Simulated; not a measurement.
# La2Se4VO2, a composed functional: a self-consistent calculation at fixed positions

Program: an electronic-structure code (development build), plane waves with its own PAW datasets. The cell is a crystal's, with a point defect. It was generated, and needn't be a real material.

## Input

Lengths are in Å, energies in eV and positions fractional. Keys for the starting density, mixing and convergence are left out.

```yaml
crystal:
  lattice:
    - [-0.060014, 3.858607, -0.054911]
    - [5.709847, -2.019748, 0.005329]
    - [0.059258, 0.118781, -8.168079]
  atoms:
    - { symbol: La, position: [0.277228, 0.486015, 0.804969] }
    - { symbol: La, position: [0.786578, 0.53631, 0.207112] }
    - { symbol: Se, position: [0.938942, 0.915095, 0.79171] }
    - { symbol: Se, position: [0.089574, 0.062518, 0.179459] }
    - { symbol: Se, position: [0.611415, 0.253816, 0.519109] }
    - { symbol: Se, position: [0.345995, 0.732518, 0.467847] }
    - { symbol: V, position: [0.0061, 0.034005, 0.486283] }
    - { symbol: O, position: [0.620396, 0.292976, 0.953196] }
    - { symbol: O, position: [0.366667, 0.712673, 0.060782] }
kpoints:
  mp_grid: { grid: [5, 3, 3], shift: [0.5, 0.5, 0.0] }
magnetization:
  spin_polarized: false
scf:
  occupations: { method: gaussian, width: 0.0109 }
  lower_state_search: "off"
hamiltonian:
  pseudopotentials: { kind: paw }
  xc: { exchange: b88, correlation: none }
total_charge: -1
basis:
  ecutwfc: 420
```

## Result

- Free energy: -38125.1749 eV per cell, -4236.1305 eV per atom (its zero depends on the PAW datasets)
- Energy extrapolated to zero smearing: -38125.1747 eV per cell
- Valence electrons: 112
- k-points at the start of the run: 23
- Spin: not polarised

Electrons near each atom are the smooth valence density's integral over a sphere (radii in Å: La 1.40, Se 1.40, V 1.40, O 0.95). The spheres may overlap, only waves up to 11 Å⁻¹ are summed, and the values aren't ionic charges.

| Atom | Electrons |
|---|---|
| La 1 | 8.28 |
| La 2 | 8.32 |
| Se 3 | 15.07 |
| Se 4 | 15.01 |
| Se 5 | 15.42 |
| Se 6 | 15.25 |
| V 7 | 12.48 |
| O 8 | 5.58 |
| O 9 | 5.60 |

Long-wave Fourier components of the smooth valence density, as its integral over the cell times exp(-iG·r), in electrons:

| h k l | d, Å | Re | Im |
|---|---|---|---|
| 0 0 1 | 8.165 | -14.6 | -2.01 |
| 0 1 0 | 5.677 | 16.1 | 0.56 |
| 0 1 1 | 4.687 | -8.43 | 1.54 |
| 0 1 -1 | 4.636 | -5.15 | 2.65 |
| 0 0 2 | 4.083 | 13.0 | 0.30 |
| 1 -1 0 | 3.687 | 12.6 | -4.24 |
| 1 0 0 | 3.616 | 7.88 | -4.81 |
| 1 -1 1 | 3.391 | 7.07 | 1.06 |
| 1 0 1 | 3.345 | 0.94 | -0.31 |
| 0 1 2 | 3.333 | -9.40 | -8.73 |
| 1 -1 -1 | 3.331 | 14.1 | -3.80 |
| 0 1 -2 | 3.296 | 3.88 | -3.13 |
| 1 0 -1 | 3.269 | 13.1 | 0.89 |
| 0 2 0 | 2.839 | -1.79 | -4.11 |

This state isn't known to be the ground state.
